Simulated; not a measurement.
# CuZr2Sb3, PBE: a self-consistent calculation at fixed positions

Program: an electronic-structure code (development build), plane waves with its own PAW datasets. The cell is strained, with displaced atoms. It was generated, and needn't be a real material.

## Input

Lengths are in Å, energies in eV and positions fractional. Keys for the starting density, mixing and convergence are left out.

```yaml
crystal:
  lattice:
    - [3.934856, 0.000946, -0.027409]
    - [0.000946, 3.946698, -0.049874]
    - [-0.060495, -0.110081, 8.709854]
  atoms:
    - { symbol: Cu, position: [0.028834, 0.021222, 0.000889] }
    - { symbol: Zr, position: [0.981999, 0.519948, 0.733939] }
    - { symbol: Zr, position: [0.482927, 0.026499, 0.271475] }
    - { symbol: Sb, position: [0.463003, 0.476521, 0.996555] }
    - { symbol: Sb, position: [0.987421, 0.514864, 0.382668] }
    - { symbol: Sb, position: [0.496308, 0.976657, 0.610287] }
kpoints:
  mp_grid: { grid: [5, 5, 2], shift: [0.5, 0.5, 0.5] }
magnetization:
  spin_polarized: false
scf:
  occupations: { method: fermi_dirac }
  lower_state_search: "off"
hamiltonian:
  pseudopotentials: { kind: paw }
  xc: pbe
basis:
  ecutwfc: 420
```

## Result

- Free energy: -34448.7863 eV per cell, -5741.4644 eV per atom (its zero depends on the PAW datasets)
- Energy extrapolated to zero smearing: -34448.7283 eV per cell
- Valence electrons: 88
- k-points at the start of the run: 25
- Spin: not polarised

Electrons near each atom are the smooth valence density's integral over a sphere (radii in Å: Cu 1.40, Zr 1.40, Sb 1.40). The spheres may overlap, only waves up to 11 Å⁻¹ are summed, and the values aren't ionic charges.

| Atom | Electrons |
|---|---|
| Cu 1 | 18.50 |
| Zr 2 | 10.00 |
| Zr 3 | 10.01 |
| Sb 4 | 13.23 |
| Sb 5 | 13.24 |
| Sb 6 | 13.24 |

Long-wave Fourier components of the smooth valence density, as its integral over the cell times exp(-iG·r), in electrons:

| h k l | d, Å | Re | Im |
|---|---|---|---|
| 0 0 1 | 8.707 | 8.65 | -0.22 |
| 0 0 2 | 4.354 | 15.0 | 1.00 |
| 0 1 0 | 3.946 | 5.17 | -1.46 |
| 1 0 0 | 3.935 | 5.30 | -4.75 |
| 0 1 -1 | 3.629 | 7.31 | -4.38 |
| 1 0 -1 | 3.604 | 6.88 | -5.94 |
| 1 0 1 | 3.567 | 5.25 | -5.24 |
| 0 1 1 | 3.560 | 2.63 | -6.25 |
| 0 1 -2 | 2.961 | 5.66 | 12.4 |
| 1 0 -2 | 2.939 | 5.38 | -18.7 |
| 0 0 3 | 2.902 | 36.3 | 0.74 |
| 1 0 2 | 2.899 | 4.38 | 9.29 |
| 0 1 2 | 2.888 | 7.45 | -17.5 |
| 1 1 0 | 2.786 | -6.13 | -2.18 |

This state isn't known to be the ground state.
